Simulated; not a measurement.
# B2Na2P4K4, PBEsol: a self-consistent calculation at fixed positions

Program: an electronic-structure code (development build), plane waves with its own PAW datasets. The cell is a crystal's, with a point defect. It was generated, and needn't be a real material.

## Input

Lengths are in Å, energies in eV and positions fractional. Keys for the starting density, mixing and convergence are left out.

```yaml
crystal:
  lattice:
    - [-0.005432, 4.937216, 0.007244]
    - [6.204242, -2.475427, 0.006929]
    - [-0.083105, 2.453661, -10.254201]
  atoms:
    - { symbol: B, position: [0.511437, 0.00593, 0.001761] }
    - { symbol: Na, position: [0.300106, 0.463191, 0.866125] }
    - { symbol: Na, position: [0.691976, 0.532382, 0.137832] }
    - { symbol: P, position: [0.477325, 0.303987, 0.375526] }
    - { symbol: P, position: [0.537669, 0.695441, 0.62846] }
    - { symbol: K, position: [0.01659, 0.848691, 0.823448] }
    - { symbol: K, position: [0.977493, 0.14976, 0.17709] }
    - { symbol: P, position: [0.501729, 0.50077, 0.499524] }
    - { symbol: B, position: [0.328283, 0.760896, 0.092494] }
    - { symbol: P, position: [0.657938, 0.235485, 0.922896] }
    - { symbol: K, position: [0.161969, 0.762422, 0.411027] }
    - { symbol: K, position: [0.819593, 0.232832, 0.595484] }
kpoints:
  mp_grid: { grid: [4, 3, 2], shift: [0.0, 0.0, 0.0] }
magnetization:
  spin_polarized: false
scf:
  occupations: { method: fermi_dirac }
  lower_state_search: "off"
hamiltonian:
  pseudopotentials: { kind: paw }
  xc: pbesol
basis:
  ecutwfc: 420
```

## Result

- Free energy: -12277.2875 eV per cell, -1023.1073 eV per atom (its zero depends on the PAW datasets)
- Energy extrapolated to zero smearing: -12277.1725 eV per cell
- Valence electrons: 80
- k-points at the start of the run: 14
- Spin: not polarised

Electrons near each atom are the smooth valence density's integral over a sphere (radii in Å: B 1.15, Na 1.40, P 1.39, K 1.40). The spheres may overlap, only waves up to 11 Å⁻¹ are summed, and the values aren't ionic charges.

| Atom | Electrons |
|---|---|
| B 1 | 3.06 |
| Na 2 | 8.31 |
| Na 3 | 8.31 |
| P 4 | 5.03 |
| P 5 | 4.99 |
| K 6 | 7.84 |
| K 7 | 7.84 |
| P 8 | 5.83 |
| B 9 | 2.36 |
| P 10 | 4.86 |
| K 11 | 7.86 |
| K 12 | 7.86 |

Long-wave Fourier components of the smooth valence density, as the integral over the cell of the density times exp(-iG·r), in electrons:

| h k l | d, Å | Re | Im |
|---|---|---|---|
| 0 0 1 | 10.258 | 3.20 | 0.68 |
| 0 1 0 | 6.201 | -9.28 | -1.57 |
| 0 1 -1 | 5.329 | 2.51 | -1.90 |
| 0 1 1 | 5.285 | -1.31 | -1.28 |
| 0 0 2 | 5.129 | 3.78 | 0.58 |
| 1 -1 1 | 4.481 | -0.70 | -0.02 |
| 1 0 0 | 4.479 | -0.19 | 1.74 |
| 1 -1 0 | 4.479 | 2.70 | -0.97 |
| 1 0 1 | 4.467 | 2.85 | 0.19 |
| 0 1 -2 | 3.971 | 3.80 | -0.57 |
| 0 1 2 | 3.934 | -8.96 | -0.76 |
| 1 0 -1 | 3.818 | -3.11 | 0.48 |
| 1 -1 2 | 3.813 | -0.94 | -0.90 |
| 1 -1 -1 | 3.810 | 11.7 | 0.74 |

This state isn't known to be the ground state.
